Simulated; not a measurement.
# S2Rh2, a composed functional: a self-consistent calculation at fixed positions

Program: an electronic-structure code (development build), plane waves with its own PAW datasets. The cell is a known structure type with other elements put in, then strained and with its atoms displaced. It was generated, and needn't be a real material.

## Input

Lengths are in Å, energies in eV and positions fractional. Keys for the starting density, mixing and convergence are left out.

```yaml
crystal:
  lattice:
    - [1.873721, 3.046186, 0.002225]
    - [-1.776358, 2.989974, -0.011601]
    - [0.019613, -0.007679, 5.144577]
  atoms:
    - { symbol: S, position: [0.255898, 0.365347, 0.268301] }
    - { symbol: S, position: [0.650839, 0.686105, 0.759912] }
    - { symbol: Rh, position: [0.940689, 0.046943, 0.025709], spin: 1.0 }
    - { symbol: Rh, position: [0.95706, 0.975083, 0.478263], spin: 1.0 }
kpoints:
  mp_grid: { grid: [6, 6, 4], shift: [0, 0, 0] }
magnetization:
  spin_polarized: true
scf:
  occupations: { method: fermi_dirac }
hamiltonian:
  pseudopotentials: { kind: paw }
  xc:
    exchange: pbe
    correlation: pbe
    exx: { coeff: 0.367, omega: 0.264 }
basis:
  ecutwfc: 420
```

## Result

- Free energy: -14617.4666 eV per cell, -3654.3666 eV per atom (its zero depends on the PAW datasets)
- Energy extrapolated to zero smearing: -14617.4410 eV per cell
- Valence electrons: 46
- k-points at the start of the run: 76
- Spin: collinear
- Total spin moment of the cell: about 0.2 μB

Electrons near each atom are the smooth valence density's integral over a sphere (radii in Å: S 1.32, Rh 1.40). The spheres may overlap, only waves up to 11 Å⁻¹ are summed, and the values aren't ionic charges. The spin moments are the program's own, from other spheres that don't overlap.

| Atom | Electrons | Spin moment, μB |
|---|---|---|
| S 1 | 5.88 | -0.01 |
| S 2 | 5.57 | 0.02 |
| Rh 3 | 16.73 | 0.42 |
| Rh 4 | 16.88 | -0.20 |

Long-wave Fourier components of the smooth valence density, as its integral over the cell times exp(-iG·r), in electrons:

| h k l | d, Å | Re | Im |
|---|---|---|---|
| 0 0 1 | 5.144 | -0.27 | -4.22 |
| 1 0 0 | 3.167 | 19.4 | 6.53 |
| 0 1 0 | 3.079 | 18.5 | -0.98 |
| 1 1 0 | 3.017 | 17.3 | 4.87 |
| 1 0 1 | 2.703 | -3.23 | -2.64 |
| 1 0 -1 | 2.691 | 2.37 | 5.19 |
| 0 1 -1 | 2.652 | 3.34 | -1.73 |
| 0 1 1 | 2.633 | -3.78 | -6.21 |
| 1 1 -1 | 2.606 | -2.75 | -1.08 |
| 1 1 1 | 2.599 | 4.49 | -5.73 |
| 0 0 2 | 2.572 | 14.1 | 0.23 |
| 1 0 2 | 2.001 | 13.0 | 3.85 |
| 1 0 -2 | 1.992 | 12.1 | 4.41 |
| 0 1 -2 | 1.982 | 13.9 | -0.57 |

This state isn't known to be the ground state.
